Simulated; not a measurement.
# IrO4, r2SCAN: a self-consistent calculation at fixed positions

Program: an electronic-structure code (development build), plane waves with its own PAW datasets. The cell is a crystal's, with a point defect. It was generated, and needn't be a real material.

## Input

Lengths are in Å, energies in eV and positions fractional. Keys for the starting density, mixing and convergence are left out.

```yaml
crystal:
  lattice:
    - [4.415298, 0.072855, -0.069606]
    - [0.072855, 4.560377, -0.039172]
    - [-0.048802, -0.027464, 3.198441]
  atoms:
    - { symbol: Ir, position: [0.98687, 0.994166, 0.979105] }
    - { symbol: O, position: [0.285996, 0.324745, 0.017575] }
    - { symbol: O, position: [0.192941, 0.829737, 0.548243] }
    - { symbol: O, position: [0.684343, 0.665919, 0.008276] }
    - { symbol: O, position: [0.777196, 0.191527, 0.530295] }
kpoints:
  mp_grid: { grid: [4, 4, 6], shift: [0.0, 0.5, 0.5] }
magnetization:
  spin_polarized: false
scf:
  occupations: { method: fermi_dirac }
  lower_state_search: "off"
hamiltonian:
  pseudopotentials: { kind: paw }
  xc: r2scan
basis:
  ecutwfc: 500
```

## Result

- Free energy: -14210.3848 eV per cell, -2842.0770 eV per atom (its zero depends on the PAW datasets)
- Energy extrapolated to zero smearing: -14210.3169 eV per cell
- Valence electrons: 41
- k-points at the start of the run: 48
- Spin: not polarised

Electrons near each atom are the smooth valence density's integral over a sphere (radii in Å: Ir 1.40, O 0.95). The spheres may overlap, only waves up to 11 Å⁻¹ are summed, and the values aren't ionic charges.

| Atom | Electrons |
|---|---|
| Ir 1 | 16.28 |
| O 2 | 5.32 |
| O 3 | 5.61 |
| O 4 | 5.31 |
| O 5 | 5.53 |

Long-wave Fourier components of the smooth valence density, as the integral over the cell of the density times exp(-iG·r), in electrons:

| h k l | d, Å | Re | Im |
|---|---|---|---|
| 0 1 0 | 4.558 | 12.1 | 0.01 |
| 1 0 0 | 4.412 | 12.0 | 1.00 |
| 1 1 0 | 3.222 | 12.9 | 0.70 |
| 0 0 1 | 3.197 | 10.2 | 2.86 |
| 1 -1 0 | 3.120 | 11.9 | -0.07 |
| 0 1 -1 | 2.638 | 2.00 | -1.77 |
| 1 0 -1 | 2.627 | 3.87 | -1.68 |
| 0 1 1 | 2.597 | 0.78 | 2.78 |
| 1 0 1 | 2.552 | 3.76 | 1.97 |
| 1 1 -1 | 2.309 | -4.38 | -3.00 |
| 0 2 0 | 2.279 | -1.09 | 0.90 |
| 1 -1 -1 | 2.245 | 17.8 | 2.35 |
| 1 1 1 | 2.232 | -4.31 | 2.98 |
| 1 -1 1 | 2.221 | 18.5 | 0.59 |

This state isn't known to be the ground state.
